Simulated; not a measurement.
# Cs2O6Dy2, r2SCAN: a self-consistent calculation at fixed positions

Program: an electronic-structure code (development build), plane waves with its own PAW datasets. The cell is a known structure type with other elements put in, at an estimated volume. It was generated, and needn't be a real material.

## Input

Lengths are in Å, energies in eV and positions fractional. Keys for the starting density, mixing and convergence are left out.

```yaml
crystal:
  lattice:
    - [4.44894411, 0.0, 4.44894411]
    - [0.0, 4.44894411, 0.0]
    - [4.44894411, 0.0, -4.44894411]
  atoms:
    - { symbol: Cs, position: [0.0, 0.5, 0.5] }
    - { symbol: Cs, position: [0.5, 0.5, 0.0] }
    - { symbol: O, position: [0.25, 0.0, 0.25] }
    - { symbol: O, position: [0.75, 0.0, 0.75] }
    - { symbol: O, position: [0.0, 0.5, 0.0] }
    - { symbol: O, position: [0.5, 0.5, 0.5] }
    - { symbol: O, position: [0.25, 0.0, 0.75] }
    - { symbol: O, position: [0.75, 0.0, 0.25] }
    - { symbol: Dy, position: [0.0, 0.0, 0.0] }
    - { symbol: Dy, position: [0.5, 0.0, 0.5] }
kpoints:
  mp_grid: { grid: [3, 4, 3], shift: [0.5, 0.0, 0.5] }
magnetization:
  spin_polarized: true
scf:
  occupations: { method: fermi_dirac }
hamiltonian:
  pseudopotentials: { kind: paw }
  xc: r2scan
basis:
  ecutwfc: 500
```

## Result

- Free energy: -36025.8705 eV per cell, -3602.5871 eV per atom (its zero depends on the PAW datasets)
- Energy extrapolated to zero smearing: -36025.7728 eV per cell
- Valence electrons: 94
- k-points at the start of the run: 9
- Spin: collinear
- Total spin moment of the cell: about 14.0 μB

Electrons near each atom are the smooth valence density's integral over a sphere (radii in Å: Cs 1.40, O 0.95, Dy 1.40). The spheres may overlap, only waves up to 11 Å⁻¹ are summed, and the values aren't ionic charges. The spin moments are the program's own, from other spheres that don't overlap.

| Atom | Electrons | Spin moment, μB |
|---|---|---|
| Cs 1 | 6.72 | 0.01 |
| Cs 2 | 6.72 | 0.01 |
| O 3 | 5.56 | 0.55 |
| O 4 | 5.56 | 0.55 |
| O 5 | 5.57 | 0.56 |
| O 6 | 5.57 | 0.56 |
| O 7 | 5.56 | 0.55 |
| O 8 | 5.56 | 0.55 |
| Dy 9 | 17.86 | 5.26 |
| Dy 10 | 17.86 | 5.26 |

Long-wave Fourier components of the smooth valence density, as its integral over the cell times exp(-iG·r), in electrons:

| h k l | d, Å | Re | Im |
|---|---|---|---|
| 0 1 0 | 4.449 | 31.0 | 0.00 |
| 1 0 1 | 4.449 | 31.0 | 0.00 |
| 1 0 -1 | 4.449 | 31.0 | 0.00 |
| 0 0 2 | 3.146 | 22.9 | 0.00 |
| 1 1 1 | 3.146 | 22.9 | 0.00 |
| 1 1 -1 | 3.146 | 22.9 | 0.00 |
| 1 -1 1 | 3.146 | 22.9 | 0.00 |
| 1 -1 -1 | 3.146 | 22.9 | 0.00 |
| 2 0 0 | 3.146 | 22.9 | 0.00 |
| 0 1 2 | 2.569 | -5.98 | 0.00 |
| 0 1 -2 | 2.569 | -5.98 | 0.00 |
| 2 1 0 | 2.569 | -5.98 | 0.00 |
| 2 -1 0 | 2.569 | -5.98 | 0.00 |
| 0 2 0 | 2.224 | 42.1 | 0.00 |

This state isn't known to be the ground state. An open f shell has many self-consistent states, and a run often ends in a higher one.
